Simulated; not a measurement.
# Se2Au2, a composed functional: a self-consistent calculation at fixed positions

Program: an electronic-structure code (development build), plane waves with its own PAW datasets. The cell matches entry 1510294 of the Crystallography Open Database, at 1.046 times its volume per atom.

## Input

Lengths are in Å, energies in eV and positions fractional. Keys for the starting density, mixing and convergence are left out.

```yaml
crystal:
  lattice:
    - [0.0, 3.718862, 0.0]
    - [4.241208, -1.859431, 0.0]
    - [1.755561, 0.0, -6.110304]
  atoms:
    - { symbol: Se, position: [0.162, 0.324, 0.268] }
    - { symbol: Se, position: [0.838, 0.676, 0.732] }
    - { symbol: Au, position: [0.5, 0.0, 0.5] }
    - { symbol: Au, position: [0.0, 0.0, 0.0] }
kpoints:
  mp_grid: { grid: [5, 5, 3], shift: [0.0, 0.0, 0.0] }
magnetization:
  spin_polarized: false
scf:
  occupations: { method: fermi_dirac, width: 0.0129 }
  lower_state_search: "off"
hamiltonian:
  pseudopotentials: { kind: paw }
  xc: { exchange: rpw86, correlation: lda }
basis:
  ecutwfc: 420
```

## Result

- Free energy: -37726.2940 eV per cell, -9431.5735 eV per atom (its zero depends on the PAW datasets)
- Energy extrapolated to zero smearing: -37726.2940 eV per cell
- Valence electrons: 70
- k-points at the start of the run: 24
- Spin: not polarised

Electrons near each atom are the smooth valence density's integral over a sphere (radii in Å: Se 1.40, Au 1.40). The spheres may overlap, only waves up to 11 Å⁻¹ are summed, and the values aren't ionic charges.

| Atom | Electrons |
|---|---|
| Se 1 | 15.08 |
| Se 2 | 15.08 |
| Au 3 | 17.94 |
| Au 4 | 17.83 |

Long-wave Fourier components of the smooth valence density, as its integral over the cell times exp(-iG·r), in electrons:

| h k l | d, Å | Re | Im |
|---|---|---|---|
| 0 0 1 | 6.110 | -3.17 | 0.00 |
| 0 1 0 | 4.076 | 17.4 | 0.00 |
| 0 1 1 | 3.929 | -20.8 | 0.00 |
| 1 0 0 | 3.384 | 12.3 | 0.00 |
| 1 -1 0 | 3.384 | 12.3 | 0.00 |
| 1 0 1 | 3.115 | 4.02 | 0.00 |
| 1 -1 -1 | 3.115 | 4.02 | 0.00 |
| 0 0 2 | 3.055 | 2.34 | 0.00 |
| 0 1 -1 | 3.027 | 20.5 | 0.00 |
| 0 1 2 | 2.852 | 35.8 | 0.00 |
| 1 0 -1 | 2.826 | 38.6 | 0.00 |
| 1 -1 1 | 2.826 | 38.6 | 0.00 |
| 1 0 2 | 2.409 | -5.92 | 0.00 |
| 1 -1 -2 | 2.409 | -5.92 | 0.00 |

This state isn't known to be the ground state.
